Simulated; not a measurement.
# C3N2Re6, a composed functional: a self-consistent calculation at fixed positions

Program: an electronic-structure code (development build), plane waves with its own PAW datasets. The cell is a known structure type with other elements put in, at an estimated volume. It was generated, and needn't be a real material.

## Input

Lengths are in Å, energies in eV and positions fractional. Keys for the starting density, mixing and convergence are left out.

```yaml
crystal:
  lattice:
    - [1.620148, 2.806178, 0.0]
    - [-1.620148, 2.806178, 0.0]
    - [0.0, -1.870782, 13.311682]
  atoms:
    - { symbol: C, position: [0.8641, 0.8641, 0.5923] }
    - { symbol: "N", position: [0.2597, 0.2597, 0.7791] }
    - { symbol: Re, position: [0.9137, 0.9137, 0.7411] }
    - { symbol: "N", position: [0.7406, 0.7406, 0.2218] }
    - { symbol: Re, position: [0.3092, 0.3092, 0.9276] }
    - { symbol: Re, position: [0.8069, 0.8069, 0.4207] }
    - { symbol: Re, position: [0.085, 0.085, 0.255] }
    - { symbol: C, position: [0.0, 0.0, 0.0] }
    - { symbol: Re, position: [0.1911, 0.1911, 0.5733] }
    - { symbol: C, position: [0.1351, 0.1351, 0.4053] }
    - { symbol: Re, position: [0.691, 0.691, 0.073] }
kpoints:
  mp_grid: { grid: [6, 6, 2], shift: [0.5, 0.5, 0.5] }
magnetization:
  spin_polarized: false
scf:
  occupations: { method: fermi_dirac }
  lower_state_search: "off"
hamiltonian:
  pseudopotentials: { kind: paw }
  xc: { exchange: slater, correlation: lyp }
basis:
  ecutwfc: 420
```

## Result

- Free energy: -64487.6372 eV per cell, -5862.5125 eV per atom (its zero depends on the PAW datasets)
- Energy extrapolated to zero smearing: -64487.5462 eV per cell
- Valence electrons: 112
- k-points at the start of the run: 21
- Spin: not polarised

Electrons near each atom are the smooth valence density's integral over a sphere (radii in Å: C 1.06, N 1.02, Re 1.40). The spheres may overlap, only waves up to 11 Å⁻¹ are summed, and the values aren't ionic charges.

| Atom | Electrons |
|---|---|
| C 1 | 4.74 |
| N 2 | 5.35 |
| Re 3 | 14.54 |
| N 4 | 5.40 |
| Re 5 | 14.25 |
| Re 6 | 14.80 |
| Re 7 | 14.62 |
| C 8 | 4.25 |
| Re 9 | 14.78 |
| C 10 | 4.77 |
| Re 11 | 14.25 |

Long-wave Fourier components of the smooth valence density, as its integral over the cell times exp(-iG·r), in electrons:

| h k l | d, Å | Re | Im |
|---|---|---|---|
| 0 0 1 | 13.312 | -1.79 | -0.60 |
| 0 0 2 | 6.656 | 2.77 | -0.04 |
| 0 0 3 | 4.437 | 4.51 | -0.03 |
| 0 0 4 | 3.328 | 11.4 | 0.27 |
| 1 0 0 | 2.799 | 17.7 | 0.10 |
| 0 1 0 | 2.799 | 17.7 | 0.10 |
| 1 1 -1 | 2.799 | 17.8 | -0.10 |
| 0 1 -1 | 2.779 | -19.9 | 0.07 |
| 1 0 -1 | 2.779 | -19.9 | 0.07 |
| 1 1 0 | 2.779 | -19.9 | -0.07 |
| 0 1 1 | 2.701 | -1.32 | -0.16 |
| 1 0 1 | 2.701 | -1.32 | -0.16 |
| 1 1 -2 | 2.701 | -1.32 | 0.16 |
| 0 0 5 | 2.662 | 8.87 | 0.98 |

This state isn't known to be the ground state.
